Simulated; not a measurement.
# ClLuO4Bi2, a composed functional: a self-consistent calculation at fixed positions

Program: an electronic-structure code (development build), plane waves with its own PAW datasets. The cell is strained, with displaced atoms. It was generated, and needn't be a real material.

## Input

Lengths are in Å, energies in eV and positions fractional. Keys for the starting density, mixing and convergence are left out.

```yaml
crystal:
  lattice:
    - [3.656904, 0.052271, 0.018985]
    - [0.052271, 3.888574, -0.011847]
    - [0.043976, -0.027443, 8.578917]
  atoms:
    - { symbol: Cl, position: [0.001131, 0.004461, 0.502878] }
    - { symbol: Lu, position: [0.006444, 0.992411, 0.999483] }
    - { symbol: O, position: [0.499475, 0.992294, 0.853188] }
    - { symbol: O, position: [0.989837, 0.49601, 0.849557] }
    - { symbol: O, position: [0.506818, 0.991284, 0.149667] }
    - { symbol: O, position: [0.999007, 0.498597, 0.153554] }
    - { symbol: Bi, position: [0.503982, 0.509777, 0.718524] }
    - { symbol: Bi, position: [0.508567, 0.493867, 0.279111] }
kpoints:
  mp_grid: { grid: [3, 3, 1], shift: [0, 0, 0] }
magnetization:
  spin_polarized: false
scf:
  occupations: { method: fermi_dirac }
hamiltonian:
  pseudopotentials: { kind: paw }
  xc:
    exchange: pbe
    correlation: pbe
    exx: { coeff: 0.187, omega: 0.146 }
basis:
  ecutwfc: 420
```

## Result

The hybrid ran on the mesh above. Its free energy and density were then corrected to a 5×5×2 mesh, by adding the change that a PBE run showed between the two meshes.

- Free energy: -42885.5051 eV per cell, -5360.6881 eV per atom (its zero depends on the PAW datasets)
- Valence electrons: 86
- k-points at the start of the run: 5
- Spin: not polarised

Electrons near each atom are the smooth valence density's integral over a sphere (radii in Å: Cl 1.28, Lu 1.40, O 0.95, Bi 1.40). The spheres may overlap, only waves up to 11 Å⁻¹ are summed, and the values aren't ionic charges.

| Atom | Electrons |
|---|---|
| Cl 1 | 6.24 |
| Lu 2 | 23.13 |
| O 3 | 5.79 |
| O 4 | 5.80 |
| O 5 | 5.79 |
| O 6 | 5.81 |
| Bi 7 | 12.80 |
| Bi 8 | 12.85 |

Long-wave Fourier components of the smooth valence density, as its integral over the cell times exp(-iG·r), in electrons:

| h k l | d, Å | Re | Im |
|---|---|---|---|
| 0 0 1 | 8.578 | 25.7 | 0.03 |
| 0 0 2 | 4.289 | -0.64 | -0.20 |
| 0 1 0 | 3.887 | 4.75 | 1.37 |
| 1 0 0 | 3.656 | 4.79 | 0.47 |
| 0 1 -1 | 3.549 | 19.0 | 1.01 |
| 0 1 1 | 3.532 | 17.4 | 1.37 |
| 1 0 1 | 3.376 | 17.7 | -0.38 |
| 1 0 -1 | 3.350 | 17.2 | -0.65 |
| 0 1 -2 | 2.890 | 34.2 | 0.31 |
| 0 1 2 | 2.871 | 34.7 | 0.65 |
| 0 0 3 | 2.860 | 4.83 | 1.00 |
| 1 0 2 | 2.797 | 32.6 | -1.17 |
| 1 0 -2 | 2.768 | 32.5 | -1.52 |
| 1 1 0 | 2.701 | 16.1 | -1.39 |

This state isn't known to be the ground state.
